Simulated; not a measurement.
# ZnGeLi2, a composed functional: a self-consistent calculation at fixed positions

Program: an electronic-structure code (development build), plane waves with its own PAW datasets. The cell is a slab in vacuum. It was generated, and needn't be a real material.

## Input

Lengths are in Å, energies in eV and positions fractional. Keys for the starting density, mixing and convergence are left out.

```yaml
crystal:
  lattice:
    - [4.431154, 0.0, 0.0]
    - [2.113911, 3.805151, 0.0]
    - [0.0, 0.0, 15.97363]
  atoms:
    - { symbol: Zn, position: [0.88225, 0.88152, 0.080317] }
    - { symbol: Ge, position: [0.548289, 0.522049, 0.028452] }
    - { symbol: Li, position: [0.237939, 0.185728, 0.133188] }
    - { symbol: Li, position: [0.507733, 0.611444, 0.187899] }
kpoints:
  mp_grid: { grid: [5, 5, 1], shift: [0.0, 0.5, 0.0] }
magnetization:
  spin_polarized: false
scf:
  occupations: { method: fermi_dirac }
  lower_state_search: "off"
hamiltonian:
  pseudopotentials: { kind: paw }
  xc: { exchange: r2scan, correlation: pbe }
basis:
  ecutwfc: 500
```

## Result

- Free energy: -8036.2563 eV per cell, -2009.0641 eV per atom (its zero depends on the PAW datasets)
- Energy extrapolated to zero smearing: -8036.2251 eV per cell
- Valence electrons: 32
- k-points at the start of the run: 13
- Spin: not polarised

Electrons near each atom are the smooth valence density's integral over a sphere (radii in Å: Zn 1.40, Ge 1.40, Li 1.40). The spheres may overlap, only waves up to 11 Å⁻¹ are summed, and the values aren't ionic charges.

| Atom | Electrons |
|---|---|
| Zn 1 | 11.17 |
| Ge 2 | 12.71 |
| Li 3 | 2.67 |
| Li 4 | 2.54 |

Long-wave Fourier components of the smooth valence density, as the integral over the cell of the density times exp(-iG·r), in electrons:

| h k l | d, Å | Re | Im |
|---|---|---|---|
| 0 0 1 | 15.974 | 27.0 | -13.0 |
| 0 0 2 | 7.987 | 16.3 | -18.8 |
| 0 0 3 | 5.324 | 6.85 | -17.5 |
| 0 0 4 | 3.993 | 1.81 | -13.5 |
| 1 0 0 | 3.874 | -5.29 | 7.77 |
| 0 1 0 | 3.805 | -4.53 | 7.28 |
| 1 1 0 | 3.785 | 10.3 | 2.49 |
| 1 0 1 | 3.764 | -2.50 | 7.60 |
| 1 0 -1 | 3.764 | -7.08 | 7.20 |
| 0 1 1 | 3.702 | -1.38 | 5.60 |
| 0 1 -1 | 3.702 | -7.66 | 6.84 |
| 1 1 1 | 3.683 | 11.4 | 0.27 |
| 1 1 -1 | 3.683 | 7.81 | 4.62 |
| 1 0 2 | 3.485 | -0.04 | 5.34 |

This state isn't known to be the ground state.
